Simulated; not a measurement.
# Pb4O4H4I4, r2SCAN: a self-consistent calculation at fixed positions

Program: an electronic-structure code (development build), plane waves with its own PAW datasets. The cell matches entry 9017629 of the Crystallography Open Database, at 1.002 times its volume per atom.

## Input

Lengths are in Å, energies in eV and positions fractional. Keys for the starting density, mixing and convergence are left out.

```yaml
crystal:
  lattice:
    - [7.828198, 0.0, 0.0]
    - [0.0, 4.212744, 0.0]
    - [0.0, 0.0, 10.477483]
  atoms:
    - { symbol: Pb, position: [0.8194, 0.25, 0.58142] }
    - { symbol: Pb, position: [0.6806, 0.75, 0.08142] }
    - { symbol: Pb, position: [0.3194, 0.25, 0.91858] }
    - { symbol: Pb, position: [0.1806, 0.75, 0.41858] }
    - { symbol: O, position: [0.881, 0.75, 0.473] }
    - { symbol: O, position: [0.619, 0.25, 0.973] }
    - { symbol: O, position: [0.381, 0.75, 0.027] }
    - { symbol: O, position: [0.119, 0.25, 0.527] }
    - { symbol: H, position: [0.76, 0.75, 0.41] }
    - { symbol: H, position: [0.74, 0.25, 0.91] }
    - { symbol: H, position: [0.26, 0.75, 0.09] }
    - { symbol: H, position: [0.24, 0.25, 0.59] }
    - { symbol: I, position: [0.5471, 0.25, 0.3206] }
    - { symbol: I, position: [0.9529, 0.75, 0.8206] }
    - { symbol: I, position: [0.0471, 0.25, 0.1794] }
    - { symbol: I, position: [0.4529, 0.75, 0.6794] }
kpoints:
  mp_grid: { grid: [3, 4, 2], shift: [0.5, 0.0, 0.0] }
magnetization:
  spin_polarized: false
scf:
  occupations: { method: fermi_dirac }
  lower_state_search: "off"
hamiltonian:
  pseudopotentials: { kind: paw }
  xc: r2scan
basis:
  ecutwfc: 500
```

## Result

- Free energy: -80137.5451 eV per cell, -5008.5966 eV per atom (its zero depends on the PAW datasets)
- Energy extrapolated to zero smearing: -80137.5451 eV per cell
- Valence electrons: 152
- k-points at the start of the run: 12
- Spin: not polarised

Electrons near each atom are the smooth valence density's integral over a sphere (radii in Å: Pb 1.40, O 0.95, H 0.66, I 1.40). The spheres may overlap, only waves up to 11 Å⁻¹ are summed, and the values aren't ionic charges.

| Atom | Electrons |
|---|---|
| Pb 1 | 11.80 |
| Pb 2 | 11.80 |
| Pb 3 | 11.80 |
| Pb 4 | 11.80 |
| O 5 | 5.69 |
| O 6 | 5.69 |
| O 7 | 5.69 |
| O 8 | 5.69 |
| H 9 | 0.69 |
| H 10 | 0.69 |
| H 11 | 0.69 |
| H 12 | 0.69 |
| I 13 | 15.11 |
| I 14 | 15.11 |
| I 15 | 15.11 |
| I 16 | 15.11 |

Long-wave Fourier components of the smooth valence density, as its integral over the cell times exp(-iG·r), in electrons:

| h k l | d, Å | Re | Im |
|---|---|---|---|
| 1 0 1 | 6.271 | -9.29 | 0.00 |
| 1 0 -1 | 6.271 | -9.29 | 0.00 |
| 0 0 2 | 5.239 | 9.14 | 0.00 |
| 1 0 2 | 4.354 | 11.8 | 0.00 |
| 1 0 -2 | 4.354 | -11.8 | 0.00 |
| 2 0 0 | 3.914 | 15.8 | 0.00 |
| 0 1 1 | 3.909 | -21.4 | 0.00 |
| 0 1 -1 | 3.909 | 21.4 | 0.00 |
| 2 0 1 | 3.667 | -33.5 | 0.00 |
| 2 0 -1 | 3.667 | 33.5 | 0.00 |
| 1 1 1 | 3.497 | -17.6 | 0.00 |
| 1 1 -1 | 3.497 | -17.6 | 0.00 |
| 1 -1 1 | 3.497 | 17.6 | 0.00 |
| 1 -1 -1 | 3.497 | 17.6 | 0.00 |

This state isn't known to be the ground state.
